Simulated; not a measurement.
# Pt2Si2Yb, a composed functional: a self-consistent calculation at fixed positions

Program: an electronic-structure code (development build), plane waves with its own PAW datasets. The cell matches entry 1538211 of the Crystallography Open Database, at 0.963 times its volume per atom.

## Input

Lengths are in Å, energies in eV and positions fractional. Keys for the starting density, mixing and convergence are left out.

```yaml
crystal:
  lattice:
    - [-2.03521963, 2.03521963, 4.89245649]
    - [2.03521963, -2.03521963, 4.89245649]
    - [2.03521963, 2.03521963, -4.89245649]
  atoms:
    - { symbol: Pt, position: [0.75, 0.25, 0.5] }
    - { symbol: Pt, position: [0.25, 0.75, 0.5] }
    - { symbol: Si, position: [0.375, 0.375, 0.0] }
    - { symbol: Si, position: [0.625, 0.625, 0.0] }
    - { symbol: Yb, position: [0.0, 0.0, 0.0] }
kpoints:
  mp_grid: { grid: [3, 3, 4], shift: [0, 0, 0] }
magnetization:
  spin_polarized: false
scf:
  occupations: { method: gaussian, width: 0.0131 }
hamiltonian:
  pseudopotentials: { kind: paw }
  xc:
    exchange: pbe
    correlation: pbe
    exx: { coeff: 0.374, omega: 0.2 }
basis:
  ecutwfc: 420
```

## Result

The hybrid ran on the mesh above. Its free energy and density were then corrected to a 5×5×6 mesh, by adding the change that a PBE run showed between the two meshes.

- Free energy: -40123.8676 eV per cell, -8024.7735 eV per atom (its zero depends on the PAW datasets)
- Valence electrons: 68
- k-points at the start of the run: 14
- Spin: not polarised

Electrons near each atom are the smooth valence density's integral over a sphere (radii in Å: Pt 1.40, Si 1.40, Yb 1.40). The spheres may overlap, only waves up to 11 Å⁻¹ are summed, and the values aren't ionic charges.

| Atom | Electrons |
|---|---|
| Pt 1 | 17.47 |
| Pt 2 | 17.47 |
| Si 3 | 4.04 |
| Si 4 | 4.04 |
| Yb 5 | 22.19 |

Long-wave Fourier components of the smooth valence density, as its integral over the cell times exp(-iG·r), in electrons:

| h k l | d, Å | Re | Im |
|---|---|---|---|
| 1 1 -1 | 4.893 | -9.04 | 0.00 |
| 0 1 0 | 3.758 | 16.1 | 0.00 |
| 0 1 -1 | 3.758 | 16.1 | 0.00 |
| 1 0 0 | 3.758 | 16.1 | 0.00 |
| 1 0 -1 | 3.758 | 16.1 | 0.00 |
| 0 0 1 | 2.878 | -2.95 | 0.00 |
| 1 -1 0 | 2.878 | -2.93 | 0.00 |
| 1 2 -2 | 2.545 | 15.6 | 0.00 |
| 1 2 -1 | 2.545 | 15.6 | 0.00 |
| 2 1 -2 | 2.545 | 15.6 | 0.00 |
| 2 1 -1 | 2.545 | 15.6 | 0.00 |
| 0 2 -1 | 2.481 | 32.2 | 0.00 |
| 1 1 0 | 2.481 | 32.2 | 0.00 |
| 1 1 -2 | 2.481 | 32.3 | 0.00 |

This state isn't known to be the ground state.
